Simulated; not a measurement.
# Cd3Hf, r2SCAN: a self-consistent calculation at fixed positions

Program: an electronic-structure code (development build), plane waves with its own PAW datasets. The cell is a known structure type with other elements put in, then strained and with its atoms displaced. It was generated, and needn't be a real material.

## Input

Lengths are in Å, energies in eV and positions fractional. Keys for the starting density, mixing and convergence are left out.

```yaml
crystal:
  lattice:
    - [4.372417, 0.03197, 0.062776]
    - [0.03197, 4.276356, 0.035156]
    - [0.061239, 0.034295, 4.384646]
  atoms:
    - { symbol: Cd, position: [0.022886, 0.493426, 0.492012] }
    - { symbol: Cd, position: [0.496635, 0.990049, 0.518778] }
    - { symbol: Cd, position: [0.50407, 0.498881, 0.01874] }
    - { symbol: Hf, position: [0.029513, 0.047929, 0.008464] }
kpoints:
  mp_grid: { grid: [4, 4, 4], shift: [0.5, 0.5, 0.0] }
magnetization:
  spin_polarized: false
scf:
  occupations: { method: fermi_dirac }
  lower_state_search: "off"
hamiltonian:
  pseudopotentials: { kind: paw }
  xc: r2scan
basis:
  ecutwfc: 500
```

## Result

- Free energy: -40537.4093 eV per cell, -10134.3523 eV per atom (its zero depends on the PAW datasets)
- Energy extrapolated to zero smearing: -40537.3724 eV per cell
- Valence electrons: 86
- k-points at the start of the run: 32
- Spin: not polarised

Electrons near each atom are the smooth valence density's integral over a sphere (radii in Å: Cd 1.40, Hf 1.40). The spheres may overlap, only waves up to 11 Å⁻¹ are summed, and the values aren't ionic charges.

| Atom | Electrons |
|---|---|
| Cd 1 | 18.91 |
| Cd 2 | 18.88 |
| Cd 3 | 18.92 |
| Hf 4 | 23.83 |

Long-wave Fourier components of the smooth valence density, as its integral over the cell times exp(-iG·r), in electrons:

| h k l | d, Å | Re | Im |
|---|---|---|---|
| 0 0 1 | 4.383 | 4.70 | -1.94 |
| 1 0 0 | 4.371 | 4.17 | -6.16 |
| 0 1 0 | 4.276 | 3.68 | -5.98 |
| 1 0 1 | 3.139 | 3.53 | -2.29 |
| 0 1 1 | 3.085 | 2.79 | -2.59 |
| 1 1 0 | 3.079 | 1.90 | -8.25 |
| 1 0 -1 | 3.052 | 3.84 | 0.95 |
| 0 1 -1 | 3.037 | 3.59 | -8.54 |
| 1 -1 0 | 3.035 | 3.92 | 4.63 |
| 1 1 1 | 2.557 | 48.7 | -10.5 |
| 1 -1 1 | 2.505 | 49.7 | -4.24 |
| 1 -1 -1 | 2.485 | 49.2 | 1.68 |
| 1 1 -1 | 2.483 | 47.9 | -4.57 |
| 0 0 2 | 2.191 | 43.4 | -5.19 |

This state isn't known to be the ground state.
